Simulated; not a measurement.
# B4V10Ge2, r2SCAN: a self-consistent calculation at fixed positions

Program: an electronic-structure code (development build), plane waves with its own PAW datasets. The cell is a known structure type with other elements put in, at an estimated volume. It was generated, and needn't be a real material.

## Input

Lengths are in Å, energies in eV and positions fractional. Keys for the starting density, mixing and convergence are left out.

```yaml
crystal:
  lattice:
    - [0.0, 5.918357, 0.0]
    - [5.918357, 0.0, 0.0]
    - [2.959179, 2.959179, -5.495617]
  atoms:
    - { symbol: B, position: [0.875, 0.375, 0.0] }
    - { symbol: B, position: [0.375, 0.125, 0.0] }
    - { symbol: B, position: [0.125, 0.625, 0.0] }
    - { symbol: B, position: [0.625, 0.875, 0.0] }
    - { symbol: V, position: [0.0, 0.0, 0.0] }
    - { symbol: V, position: [0.5, 0.5, 0.0] }
    - { symbol: V, position: [0.803, 0.303, 0.714] }
    - { symbol: V, position: [0.303, 0.483, 0.714] }
    - { symbol: V, position: [0.483, 0.983, 0.714] }
    - { symbol: V, position: [0.983, 0.803, 0.714] }
    - { symbol: V, position: [0.697, 0.517, 0.286] }
    - { symbol: V, position: [0.197, 0.697, 0.286] }
    - { symbol: V, position: [0.017, 0.197, 0.286] }
    - { symbol: V, position: [0.517, 0.017, 0.286] }
    - { symbol: Ge, position: [0.25, 0.25, 0.5] }
    - { symbol: Ge, position: [0.75, 0.75, 0.5] }
kpoints:
  mp_grid: { grid: [4, 4, 4], shift: [0.0, 0.0, 0.5] }
magnetization:
  spin_polarized: false
scf:
  occupations: { method: fermi_dirac, width: 0.0207 }
  lower_state_search: "off"
hamiltonian:
  pseudopotentials: { kind: paw }
  xc: r2scan
basis:
  ecutwfc: 500
```

## Result

- Free energy: -38412.2832 eV per cell, -2400.7677 eV per atom (its zero depends on the PAW datasets)
- Energy extrapolated to zero smearing: -38412.2786 eV per cell
- Valence electrons: 170
- k-points at the start of the run: 11
- Spin: not polarised

Electrons near each atom are the smooth valence density's integral over a sphere (radii in Å: B 1.15, V 1.40, Ge 1.40). The spheres may overlap, only waves up to 11 Å⁻¹ are summed, and the values aren't ionic charges.

| Atom | Electrons |
|---|---|
| B 1 | 2.93 |
| B 2 | 2.93 |
| B 3 | 2.93 |
| B 4 | 2.93 |
| V 5 | 12.53 |
| V 6 | 12.53 |
| V 7 | 12.42 |
| V 8 | 12.42 |
| V 9 | 12.42 |
| V 10 | 12.42 |
| V 11 | 12.42 |
| V 12 | 12.42 |
| V 13 | 12.42 |
| V 14 | 12.42 |
| Ge 15 | 13.66 |
| Ge 16 | 13.66 |

Long-wave Fourier components of the smooth valence density, as its integral over the cell times exp(-iG·r), in electrons:

| h k l | d, Å | Re | Im |
|---|---|---|---|
| 0 0 1 | 5.496 | -12.7 | 0.00 |
| 1 1 1 | 4.185 | 15.6 | 0.00 |
| 1 -1 0 | 4.185 | 15.6 | 0.00 |
| 1 1 0 | 3.329 | -1.13 | 0.00 |
| 1 1 2 | 3.329 | -1.13 | 0.00 |
| 1 -1 1 | 3.329 | -1.13 | 0.00 |
| 1 -1 -1 | 3.329 | -1.13 | 0.00 |
| 0 2 1 | 2.959 | 7.68 | 0.00 |
| 2 0 1 | 2.959 | 7.68 | 0.00 |
| 0 0 2 | 2.748 | -17.0 | 0.00 |
| 0 2 0 | 2.606 | 2.65 | 0.00 |
| 2 0 0 | 2.606 | 2.65 | 0.00 |
| 0 2 2 | 2.606 | 2.65 | 0.00 |
| 2 0 2 | 2.606 | 2.65 | 0.00 |

This state isn't known to be the ground state.
